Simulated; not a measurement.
# RbLuO2, PBE: a self-consistent calculation at fixed positions

Program: an electronic-structure code (development build), plane waves with its own PAW datasets. The cell is strained, with displaced atoms. It was generated, and needn't be a real material.

## Input

Lengths are in Å, energies in eV and positions fractional. Keys for the starting density, mixing and convergence are left out.

```yaml
crystal:
  lattice:
    - [3.449921, -0.024604, -0.028077]
    - [-1.746268, 3.012466, -0.018192]
    - [-0.038508, -2.069979, 6.546881]
  atoms:
    - { symbol: Rb, position: [0.029119, 0.027931, 0.982128] }
    - { symbol: Lu, position: [0.476571, 0.015514, 0.500366] }
    - { symbol: O, position: [0.252835, 0.520363, 0.659248] }
    - { symbol: O, position: [0.789684, 0.568018, 0.305656] }
kpoints:
  mp_grid: { grid: [6, 6, 3], shift: [0.5, 0.0, 0.5] }
magnetization:
  spin_polarized: false
scf:
  occupations: { method: fermi_dirac }
  lower_state_search: "off"
hamiltonian:
  pseudopotentials: { kind: paw }
  xc: pbe
basis:
  ecutwfc: 420
```

## Result

- Free energy: -19140.0842 eV per cell, -4785.0210 eV per atom (its zero depends on the PAW datasets)
- Energy extrapolated to zero smearing: -19140.0842 eV per cell
- Valence electrons: 46
- k-points at the start of the run: 54
- Spin: not polarised

Electrons near each atom are the smooth valence density's integral over a sphere (radii in Å: Rb 1.40, Lu 1.40, O 0.95). The spheres may overlap, only waves up to 11 Å⁻¹ are summed, and the values aren't ionic charges.

| Atom | Electrons |
|---|---|
| Rb 1 | 7.53 |
| Lu 2 | 23.07 |
| O 3 | 5.71 |
| O 4 | 5.63 |

Long-wave Fourier components of the smooth valence density, as its integral over the cell times exp(-iG·r), in electrons:

| h k l | d, Å | Re | Im |
|---|---|---|---|
| 0 0 1 | 6.524 | -20.4 | 0.25 |
| 0 0 2 | 3.262 | 16.7 | -0.35 |
| 1 -1 0 | 2.976 | -12.2 | -4.13 |
| 0 1 -1 | 2.974 | -10.5 | -0.60 |
| 1 0 0 | 2.927 | -11.7 | -3.37 |
| 1 -1 1 | 2.873 | 12.4 | 2.40 |
| 1 0 -1 | 2.863 | 12.2 | 3.38 |
| 0 1 0 | 2.850 | 12.0 | 0.10 |
| 0 1 -2 | 2.582 | 23.8 | -5.60 |
| 1 -1 -1 | 2.567 | 25.6 | 3.66 |
| 1 0 1 | 2.512 | 25.1 | 1.82 |
| 1 0 -2 | 2.396 | -6.94 | -5.28 |
| 1 -1 2 | 2.382 | -6.14 | -0.83 |
| 0 1 1 | 2.356 | -7.61 | 0.58 |

This state isn't known to be the ground state.
